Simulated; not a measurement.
# Ca2F2Cu2P2, PBE: a self-consistent calculation at fixed positions

Program: an electronic-structure code (development build), plane waves with its own PAW datasets. The cell is a known structure type with other elements put in, at an estimated volume. It was generated, and needn't be a real material.

## Input

Lengths are in Å, energies in eV and positions fractional. Keys for the starting density, mixing and convergence are left out.

```yaml
crystal:
  lattice:
    - [3.918164, 0.0, 0.0]
    - [0.0, 3.918164, 0.0]
    - [0.0, 0.0, 8.757963]
  atoms:
    - { symbol: Ca, position: [0.25, 0.25, 0.3424] }
    - { symbol: Ca, position: [0.75, 0.75, 0.6576] }
    - { symbol: F, position: [0.25, 0.75, 0.5] }
    - { symbol: F, position: [0.75, 0.25, 0.5] }
    - { symbol: Cu, position: [0.25, 0.75, 0.0], spin: 1, spin_axis: [-0.20726, -0.88118, -0.42492] }
    - { symbol: Cu, position: [0.75, 0.25, 0.0], spin: 1, spin_axis: [-0.7914, -0.31992, 0.52091] }
    - { symbol: P, position: [0.75, 0.75, 0.1642] }
    - { symbol: P, position: [0.25, 0.25, 0.8358] }
kpoints:
  mp_grid: { grid: [5, 5, 2], shift: [0.0, 0.0, 0.5] }
magnetization:
  noncollinear: true
  spin_orbit: false
scf:
  occupations: { method: fermi_dirac }
hamiltonian:
  pseudopotentials: { kind: paw }
  xc: pbe
basis:
  ecutwfc: 420
```

## Result

- Free energy: -20020.6529 eV per cell, -2502.5816 eV per atom (its zero depends on the PAW datasets)
- Energy extrapolated to zero smearing: -20020.5785 eV per cell
- Valence electrons: 82
- k-points at the start of the run: 6
- Spin: spinor wavefunctions, with every site's spin moment under 0.01 μB

Electrons near each atom are the smooth valence density's integral over a sphere (radii in Å: Ca 1.40, F 0.96, Cu 1.40, P 1.39). The spheres may overlap, only waves up to 11 Å⁻¹ are summed, and the values aren't ionic charges.

| Atom | Electrons |
|---|---|
| Ca 1 | 8.39 |
| Ca 2 | 8.39 |
| F 3 | 6.71 |
| F 4 | 6.71 |
| Cu 5 | 18.63 |
| Cu 6 | 18.63 |
| P 7 | 4.50 |
| P 8 | 4.50 |

Long-wave Fourier components of the smooth valence density, as its integral over the cell times exp(-iG·r), in electrons:

| h k l | d, Å | Re | Im |
|---|---|---|---|
| 0 0 1 | 8.758 | 17.6 | 0.00 |
| 0 0 2 | 4.379 | 37.0 | 0.00 |
| 0 1 1 | 3.577 | -6.39 | 0.00 |
| 0 1 -1 | 3.577 | 6.39 | 0.00 |
| 1 0 1 | 3.577 | -6.39 | 0.00 |
| 1 0 -1 | 3.577 | 6.39 | 0.00 |
| 0 1 2 | 2.920 | 12.9 | 0.00 |
| 0 1 -2 | 2.920 | -12.9 | 0.00 |
| 1 0 2 | 2.920 | 12.9 | 0.00 |
| 1 0 -2 | 2.920 | -12.9 | 0.00 |
| 0 0 3 | 2.919 | 25.3 | 0.00 |
| 1 1 0 | 2.771 | 25.1 | 0.00 |
| 1 -1 0 | 2.771 | -25.1 | 0.00 |
| 1 1 1 | 2.642 | 21.3 | 0.00 |

This state isn't known to be the ground state.
